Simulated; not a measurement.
# Mn2Ni4O8, r2SCAN: a self-consistent calculation at fixed positions

Program: an electronic-structure code (development build), plane waves with its own PAW datasets. The cell is a known structure type with other elements put in, at an estimated volume. It was generated, and needn't be a real material.

## Input

Lengths are in Å, energies in eV and positions fractional. Keys for the starting density, mixing and convergence are left out.

```yaml
crystal:
  lattice:
    - [0.0, 4.254141, 4.254141]
    - [4.254141, 0.0, 4.254141]
    - [4.254141, 4.254141, 0.0]
  atoms:
    - { symbol: Mn, position: [0.0, 0.0, 0.0] }
    - { symbol: Mn, position: [0.25, 0.25, 0.25] }
    - { symbol: Ni, position: [0.625, 0.625, 0.625] }
    - { symbol: Ni, position: [0.125, 0.625, 0.625] }
    - { symbol: Ni, position: [0.625, 0.625, 0.125] }
    - { symbol: Ni, position: [0.625, 0.125, 0.625] }
    - { symbol: O, position: [0.375, 0.375, 0.375] }
    - { symbol: O, position: [0.375, 0.875, 0.875] }
    - { symbol: O, position: [0.375, 0.375, 0.875] }
    - { symbol: O, position: [0.875, 0.375, 0.875] }
    - { symbol: O, position: [0.875, 0.375, 0.375] }
    - { symbol: O, position: [0.875, 0.875, 0.875] }
    - { symbol: O, position: [0.375, 0.875, 0.375] }
    - { symbol: O, position: [0.875, 0.875, 0.375] }
kpoints:
  mp_grid: { grid: [4, 4, 4], shift: [0.0, 0.0, 0.0] }
magnetization:
  spin_polarized: false
scf:
  occupations: { method: fermi_dirac }
  lower_state_search: "off"
hamiltonian:
  pseudopotentials: { kind: paw }
  xc: r2scan
basis:
  ecutwfc: 500
```

## Result

- Free energy: -35730.0939 eV per cell, -2552.1496 eV per atom (its zero depends on the PAW datasets)
- Energy extrapolated to zero smearing: -35729.8666 eV per cell
- Valence electrons: 150
- k-points at the start of the run: 8
- Spin: not polarised

Electrons near each atom are the smooth valence density's integral over a sphere (radii in Å: Mn 1.40, Ni 1.38, O 0.95). The spheres may overlap, only waves up to 11 Å⁻¹ are summed, and the values aren't ionic charges.

| Atom | Electrons |
|---|---|
| Mn 1 | 15.52 |
| Mn 2 | 15.52 |
| Ni 3 | 17.41 |
| Ni 4 | 17.41 |
| Ni 5 | 17.41 |
| Ni 6 | 17.41 |
| O 7 | 5.63 |
| O 8 | 5.63 |
| O 9 | 5.63 |
| O 10 | 5.63 |
| O 11 | 5.63 |
| O 12 | 5.63 |
| O 13 | 5.63 |
| O 14 | 5.63 |

Long-wave Fourier components of the smooth valence density, as its integral over the cell times exp(-iG·r), in electrons:

| h k l | d, Å | Re | Im |
|---|---|---|---|
| 0 0 1 | 4.912 | -9.80 | 9.80 |
| 0 1 0 | 4.912 | -9.80 | 9.80 |
| 1 0 0 | 4.912 | -9.80 | 9.80 |
| 1 1 1 | 4.912 | -9.80 | -9.80 |
| 0 1 -1 | 3.008 | 20.4 | 0.00 |
| 1 0 -1 | 3.008 | 20.4 | 0.00 |
| 1 1 2 | 3.008 | 20.4 | 0.00 |
| 1 2 1 | 3.008 | 20.4 | 0.00 |
| 1 -1 0 | 3.008 | 20.4 | 0.00 |
| 2 1 1 | 3.008 | 20.4 | 0.00 |
| 0 1 2 | 2.565 | 26.9 | 26.9 |
| 0 2 1 | 2.565 | 26.9 | 26.9 |
| 1 0 2 | 2.565 | 26.9 | 26.9 |
| 1 1 -1 | 2.565 | 26.9 | -26.9 |

This state isn't known to be the ground state.
